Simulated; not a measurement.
# O5Li5Bi, a composed functional: a self-consistent calculation at fixed positions

Program: an electronic-structure code (development build), plane waves with its own PAW datasets. The cell is a known structure type with other elements put in, at an estimated volume, with no exact symmetry. It was generated, and needn't be a real material.

## Input

Lengths are in Å, energies in eV and positions fractional. Keys for the starting density, mixing and convergence are left out.

```yaml
crystal:
  lattice:
    - [0.00335914, 4.30170414, 0.01816859]
    - [5.18716985, -2.14681765, -0.03236876]
    - [2.09061303, -0.02292601, -5.74356502]
  atoms:
    - { symbol: O, position: [0.513777, 0.963781, 0.900592] }
    - { symbol: O, position: [0.85766, 0.697575, 0.272009] }
    - { symbol: Li, position: [0.339168, 0.605517, 0.376318] }
    - { symbol: Bi, position: [0.964983, 0.008776, 0.018737] }
    - { symbol: Li, position: [0.711099, 0.442306, 0.666844] }
    - { symbol: O, position: [0.113784, 0.263387, 0.670494] }
    - { symbol: Li, position: [0.972376, 0.932917, 0.447651] }
    - { symbol: Li, position: [0.59072, 0.30048, 0.166941] }
    - { symbol: O, position: [0.903781, 0.677682, 0.805243] }
    - { symbol: O, position: [0.12798, 0.303421, 0.176613] }
    - { symbol: Li, position: [0.346728, 0.566465, 0.869228] }
kpoints:
  mp_grid: { grid: [5, 4, 3], shift: [0.5, 0.5, 0.5] }
magnetization:
  spin_polarized: false
scf:
  occupations: { method: fermi_dirac }
  lower_state_search: "off"
hamiltonian:
  pseudopotentials: { kind: paw }
  xc: { exchange: r2scan, correlation: pbe }
basis:
  ecutwfc: 500
```

## Result

- Free energy: -16279.1338 eV per cell, -1479.9213 eV per atom (its zero depends on the PAW datasets)
- Energy extrapolated to zero smearing: -16279.1332 eV per cell
- Valence electrons: 60
- k-points at the start of the run: 30
- Spin: not polarised

Electrons near each atom are the smooth valence density's integral over a sphere (radii in Å: O 0.95, Li 1.40, Bi 1.40). The spheres may overlap, only waves up to 11 Å⁻¹ are summed, and the values aren't ionic charges.

| Atom | Electrons |
|---|---|
| O 1 | 5.64 |
| O 2 | 5.86 |
| Li 3 | 2.78 |
| Bi 4 | 13.43 |
| Li 5 | 3.50 |
| O 6 | 5.64 |
| Li 7 | 3.37 |
| Li 8 | 2.81 |
| O 9 | 5.63 |
| O 10 | 5.71 |
| Li 11 | 3.23 |

Long-wave Fourier components of the smooth valence density, as the integral over the cell of the density times exp(-iG·r), in electrons:

| h k l | d, Å | Re | Im |
|---|---|---|---|
| 0 0 1 | 5.734 | 15.2 | 1.22 |
| 0 1 0 | 4.868 | 5.08 | 0.43 |
| 0 1 1 | 4.574 | 11.7 | 0.26 |
| 1 0 0 | 3.941 | 17.3 | 2.50 |
| 1 -1 0 | 3.928 | 15.1 | 2.99 |
| 1 -1 -1 | 3.490 | 2.25 | 8.27 |
| 1 0 1 | 3.469 | 2.82 | -0.71 |
| 0 1 -1 | 3.204 | 10.3 | -0.49 |
| 1 0 -1 | 3.064 | 2.03 | 4.24 |
| 1 -1 1 | 3.038 | 2.09 | -2.07 |
| 0 1 2 | 2.959 | -0.98 | 1.37 |
| 0 0 2 | 2.867 | -4.73 | 0.64 |
| 1 -2 -1 | 2.652 | 6.90 | 7.65 |
| 1 1 1 | 2.651 | 4.17 | -0.68 |

This state isn't known to be the ground state.
